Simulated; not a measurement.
# Hg4Zn4Br4S4, LDA: a self-consistent calculation at fixed positions

Program: an electronic-structure code (development build), plane waves with its own PAW datasets. The cell is a known structure type with other elements put in, at an estimated volume, with no exact symmetry. It was generated, and needn't be a real material.

## Input

Lengths are in Å, energies in eV and positions fractional. Keys for the starting density, mixing and convergence are left out.

```yaml
crystal:
  lattice:
    - [8.99140625, 0.02722022, -0.02542865]
    - [4.46794133, -9.07509193, -0.04270506]
    - [0.01301993, -0.01505599, -4.60582196]
  atoms:
    - { symbol: Hg, position: [0.731678, 0.999574, 0.474981] }
    - { symbol: Hg, position: [0.275815, 0.003505, 0.504302] }
    - { symbol: Hg, position: [0.867899, 0.293596, 0.505938] }
    - { symbol: Hg, position: [0.121457, 0.73301, 0.475472] }
    - { symbol: Zn, position: [0.605366, 0.283026, 0.050157] }
    - { symbol: Zn, position: [0.42456, 0.715664, 0.019031] }
    - { symbol: Zn, position: [0.882865, 0.706628, 0.967086] }
    - { symbol: Zn, position: [0.126655, 0.294212, 0.011757] }
    - { symbol: Br, position: [0.769163, 0.497862, 0.012273] }
    - { symbol: Br, position: [0.273789, 0.483721, 0.0026] }
    - { symbol: Br, position: [0.529638, 0.983261, 0.97697] }
    - { symbol: Br, position: [0.98714, 0.004478, 0.005285] }
    - { symbol: S, position: [0.598849, 0.243818, 0.464528] }
    - { symbol: S, position: [0.39293, 0.742133, 0.488408] }
    - { symbol: S, position: [0.860909, 0.752256, 0.502214] }
    - { symbol: S, position: [0.104437, 0.265635, 0.532164] }
kpoints:
  mp_grid: { grid: [3, 2, 4], shift: [0.5, 0.0, 0.5] }
magnetization:
  spin_polarized: false
scf:
  occupations: { method: fermi_dirac, width: 0.0421 }
  lower_state_search: "off"
hamiltonian:
  pseudopotentials: { kind: paw }
  xc: lda
basis:
  ecutwfc: 420
```

## Result

- Free energy: -81327.2326 eV per cell, -5082.9520 eV per atom (its zero depends on the PAW datasets)
- Energy extrapolated to zero smearing: -81327.2199 eV per cell
- Valence electrons: 180
- k-points at the start of the run: 12
- Spin: not polarised

Electrons near each atom are the smooth valence density's integral over a sphere (radii in Å: Hg 1.40, Zn 1.40, Br 1.40, S 1.32). The spheres may overlap, only waves up to 11 Å⁻¹ are summed, and the values aren't ionic charges.

| Atom | Electrons |
|---|---|
| Hg 1 | 18.86 |
| Hg 2 | 18.61 |
| Hg 3 | 18.90 |
| Hg 4 | 18.67 |
| Zn 5 | 11.53 |
| Zn 6 | 11.27 |
| Zn 7 | 11.31 |
| Zn 8 | 11.27 |
| Br 9 | 6.05 |
| Br 10 | 6.01 |
| Br 11 | 6.03 |
| Br 12 | 6.01 |
| S 13 | 5.69 |
| S 14 | 5.43 |
| S 15 | 5.67 |
| S 16 | 5.90 |

Long-wave Fourier components of the smooth valence density, as its integral over the cell times exp(-iG·r), in electrons:

| h k l | d, Å | Re | Im |
|---|---|---|---|
| 0 1 0 | 9.088 | 19.1 | -0.01 |
| 1 0 0 | 8.079 | 17.1 | 4.51 |
| 1 1 0 | 8.040 | 10.3 | -0.72 |
| 1 -1 0 | 5.039 | -27.8 | 0.31 |
| 1 2 0 | 5.010 | -27.4 | 4.25 |
| 0 0 1 | 4.606 | -21.6 | -7.17 |
| 0 2 0 | 4.544 | -30.2 | 6.26 |
| 2 1 0 | 4.496 | -35.1 | 1.26 |
| 0 1 1 | 4.119 | -34.7 | -0.67 |
| 0 1 -1 | 4.097 | -31.7 | 0.46 |
| 2 0 0 | 4.039 | -18.7 | 1.37 |
| 2 2 0 | 4.020 | -31.8 | 3.27 |
| 1 1 1 | 4.010 | -9.77 | -6.25 |
| 1 0 1 | 4.005 | -17.1 | 4.63 |

This state isn't known to be the ground state.
